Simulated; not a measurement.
# RbLuO2, PBE0: a self-consistent calculation at fixed positions

Program: an electronic-structure code (development build), plane waves with its own PAW datasets. The cell matches entry 1528053 of the Crystallography Open Database, at 1.015 times its volume per atom.

## Input

Lengths are in Å, energies in eV and positions fractional. Keys for the starting density, mixing and convergence are left out.

```yaml
crystal:
  lattice:
    - [3.416447, 0.0, 0.0]
    - [-1.708224, 2.958734, 0.0]
    - [0.0, -1.972486, 6.414209]
  atoms:
    - { symbol: Rb, position: [0.0, 0.0, 0.0] }
    - { symbol: Lu, position: [0.5, 0.0, 0.5] }
    - { symbol: O, position: [0.223, 0.446, 0.669] }
    - { symbol: O, position: [0.777, 0.554, 0.331] }
kpoints:
  mp_grid: { grid: [4, 4, 2], shift: [0, 0, 0] }
magnetization:
  spin_polarized: false
scf:
  occupations: { method: fermi_dirac }
hamiltonian:
  pseudopotentials: { kind: paw }
  xc: pbe0
basis:
  ecutwfc: 420
```

## Result

The hybrid ran on the mesh above. Its free energy and density were then corrected to a 6×6×3 mesh, by adding the change that a PBE run showed between the two meshes.

- Free energy: -19140.1070 eV per cell, -4785.0267 eV per atom (its zero depends on the PAW datasets)
- Valence electrons: 46
- k-points at the start of the run: 14
- Spin: not polarised

Electrons near each atom are the smooth valence density's integral over a sphere (radii in Å: Rb 1.40, Lu 1.40, O 0.95). The spheres may overlap, only waves up to 11 Å⁻¹ are summed, and the values aren't ionic charges.

| Atom | Electrons |
|---|---|
| Rb 1 | 7.53 |
| Lu 2 | 23.09 |
| O 3 | 5.74 |
| O 4 | 5.74 |

Long-wave Fourier components of the smooth valence density, as its integral over the cell times exp(-iG·r), in electrons:

| h k l | d, Å | Re | Im |
|---|---|---|---|
| 0 0 1 | 6.414 | -20.9 | 0.00 |
| 0 0 2 | 3.207 | 17.3 | 0.00 |
| 0 1 -1 | 2.924 | -11.4 | 0.00 |
| 1 0 0 | 2.924 | -11.4 | 0.00 |
| 1 -1 0 | 2.924 | -11.4 | 0.00 |
| 1 0 -1 | 2.828 | 12.1 | 0.00 |
| 0 1 0 | 2.828 | 12.1 | 0.00 |
| 1 -1 1 | 2.828 | 12.1 | 0.00 |
| 0 1 -2 | 2.520 | 24.9 | 0.00 |
| 1 0 1 | 2.520 | 24.9 | 0.00 |
| 1 -1 -1 | 2.520 | 24.9 | 0.00 |
| 1 0 -2 | 2.346 | -6.28 | 0.00 |
| 1 -1 2 | 2.346 | -6.28 | 0.00 |
| 0 1 1 | 2.346 | -6.28 | 0.00 |

This state isn't known to be the ground state.
